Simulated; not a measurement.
# GdPt, PBE: a self-consistent calculation at fixed positions

Program: an electronic-structure code (development build), plane waves with its own PAW datasets. The cell is a known structure type with other elements put in, at an estimated volume. It was generated, and needn't be a real material.

## Input

Lengths are in Å, energies in eV and positions fractional. Keys for the starting density, mixing and convergence are left out.

```yaml
crystal:
  lattice:
    - [3.497424, 0.0, 0.0]
    - [0.0, 3.497424, 0.0]
    - [0.0, 0.0, 3.497424]
  atoms:
    - { symbol: Gd, position: [0.0, 0.0, 0.0] }
    - { symbol: Pt, position: [0.5, 0.5, 0.5] }
kpoints:
  mp_grid: { grid: [5, 5, 5], shift: [0.0, 0.0, 0.0] }
magnetization:
  spin_polarized: false
scf:
  occupations: { method: methfessel_paxton, width: 0.1539 }
  lower_state_search: "off"
hamiltonian:
  pseudopotentials: { kind: paw }
  xc: pbe
basis:
  ecutwfc: 420
```

## Result

- Free energy: -21849.9133 eV per cell, -10924.9566 eV per atom (its zero depends on the PAW datasets)
- Energy extrapolated to zero smearing: -21849.9015 eV per cell
- Valence electrons: 36
- k-points at the start of the run: 10
- Spin: not polarised

Electrons near each atom are the smooth valence density's integral over a sphere (radii in Å: Gd 1.40, Pt 1.40). The spheres may overlap, only waves up to 11 Å⁻¹ are summed, and the values aren't ionic charges.

| Atom | Electrons |
|---|---|
| Gd 1 | 15.95 |
| Pt 2 | 16.96 |

Long-wave Fourier components of the smooth valence density, as the integral over the cell of the density times exp(-iG·r), in electrons:

| h k l | d, Å | Re | Im |
|---|---|---|---|
| 0 0 1 | 3.497 | -0.51 | 0.00 |
| 0 1 0 | 3.497 | -0.51 | 0.00 |
| 1 0 0 | 3.497 | -0.51 | 0.00 |
| 0 1 1 | 2.473 | 17.5 | 0.00 |
| 0 1 -1 | 2.473 | 17.5 | 0.00 |
| 1 0 1 | 2.473 | 17.5 | 0.00 |
| 1 0 -1 | 2.473 | 17.5 | 0.00 |
| 1 1 0 | 2.473 | 17.5 | 0.00 |
| 1 -1 0 | 2.473 | 17.5 | 0.00 |
| 1 1 1 | 2.019 | 0.32 | 0.00 |
| 1 1 -1 | 2.019 | 0.32 | 0.00 |
| 1 -1 1 | 2.019 | 0.32 | 0.00 |
| 1 -1 -1 | 2.019 | 0.32 | 0.00 |
| 0 0 2 | 1.749 | 10.1 | 0.00 |

A later search on this cell and these settings reached a state 18 meV per atom lower, so the state above isn't the ground state. Spin polarisation was switched off, and a magnetic state may lie much lower.
